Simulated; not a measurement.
# As4B2Rb6, r2SCAN: a self-consistent calculation at fixed positions

Program: an electronic-structure code (development build), plane waves with its own PAW datasets. The cell is disordered. It was generated, and needn't be a real material.

## Input

Lengths are in Å, energies in eV and positions fractional. Keys for the starting density, mixing and convergence are left out.

```yaml
crystal:
  lattice:
    - [6.603619, -0.772599, 0.424445]
    - [-1.476051, 9.004992, -0.726175]
    - [0.101441, -0.418956, 7.190962]
  atoms:
    - { symbol: As, position: [0.787751, 0.731865, 0.032589] }
    - { symbol: As, position: [0.650066, 0.567865, 0.709826] }
    - { symbol: As, position: [0.889491, 0.977676, 0.419986] }
    - { symbol: As, position: [0.340533, 0.35414, 0.552641] }
    - { symbol: B, position: [0.240421, 0.704699, 0.598883] }
    - { symbol: B, position: [0.772703, 0.171848, 0.626122] }
    - { symbol: Rb, position: [0.285394, 0.040074, 0.733562] }
    - { symbol: Rb, position: [0.472738, 0.405554, 0.117442] }
    - { symbol: Rb, position: [0.94896, 0.42046, 0.377025] }
    - { symbol: Rb, position: [0.260856, 0.834075, 0.229449] }
    - { symbol: Rb, position: [0.770344, 0.075248, 0.008689] }
    - { symbol: Rb, position: [0.036317, 0.483176, 0.877315] }
kpoints:
  mp_grid: { grid: [3, 2, 3], shift: [0.0, 0.5, 0.0] }
magnetization:
  spin_polarized: false
scf:
  occupations: { method: methfessel_paxton, width: 0.1112 }
  lower_state_search: "off"
hamiltonian:
  pseudopotentials: { kind: paw }
  xc: r2scan
basis:
  ecutwfc: 500
```

## Result

- Free energy: -39431.2817 eV per cell, -3285.9401 eV per atom (its zero depends on the PAW datasets)
- Energy extrapolated to zero smearing: -39431.2813 eV per cell
- Valence electrons: 120
- k-points at the start of the run: 9
- Spin: not polarised

Electrons near each atom are the smooth valence density's integral over a sphere (radii in Å: As 1.40, B 1.15, Rb 1.40). The spheres may overlap, only waves up to 11 Å⁻¹ are summed, and the values aren't ionic charges.

| Atom | Electrons |
|---|---|
| As 1 | 13.88 |
| As 2 | 13.81 |
| As 3 | 13.79 |
| As 4 | 13.86 |
| B 5 | 2.02 |
| B 6 | 2.12 |
| Rb 7 | 7.48 |
| Rb 8 | 7.49 |
| Rb 9 | 7.50 |
| Rb 10 | 7.48 |
| Rb 11 | 7.49 |
| Rb 12 | 7.52 |

Long-wave Fourier components of the smooth valence density, as the integral over the cell of the density times exp(-iG·r), in electrons:

| h k l | d, Å | Re | Im |
|---|---|---|---|
| 0 1 0 | 8.727 | -11.3 | 3.34 |
| 0 0 1 | 7.126 | -6.24 | 6.57 |
| 1 0 0 | 6.390 | 4.55 | 14.1 |
| 1 -1 0 | 5.986 | 29.4 | -3.84 |
| 0 1 -1 | 5.877 | -6.71 | 30.7 |
| 0 1 1 | 5.220 | 3.35 | 2.71 |
| 1 -1 1 | 4.902 | 0.30 | 0.67 |
| 1 0 1 | 4.875 | 0.43 | 4.66 |
| 1 0 -1 | 4.648 | -2.75 | 26.6 |
| 1 1 0 | 4.596 | -1.93 | 8.53 |
| 0 2 0 | 4.363 | 18.6 | 9.77 |
| 1 -1 -1 | 4.320 | -15.7 | -12.3 |
| 1 -2 0 | 4.167 | -16.0 | 5.45 |
| 0 2 -1 | 3.938 | -32.8 | -23.4 |

This state isn't known to be the ground state.
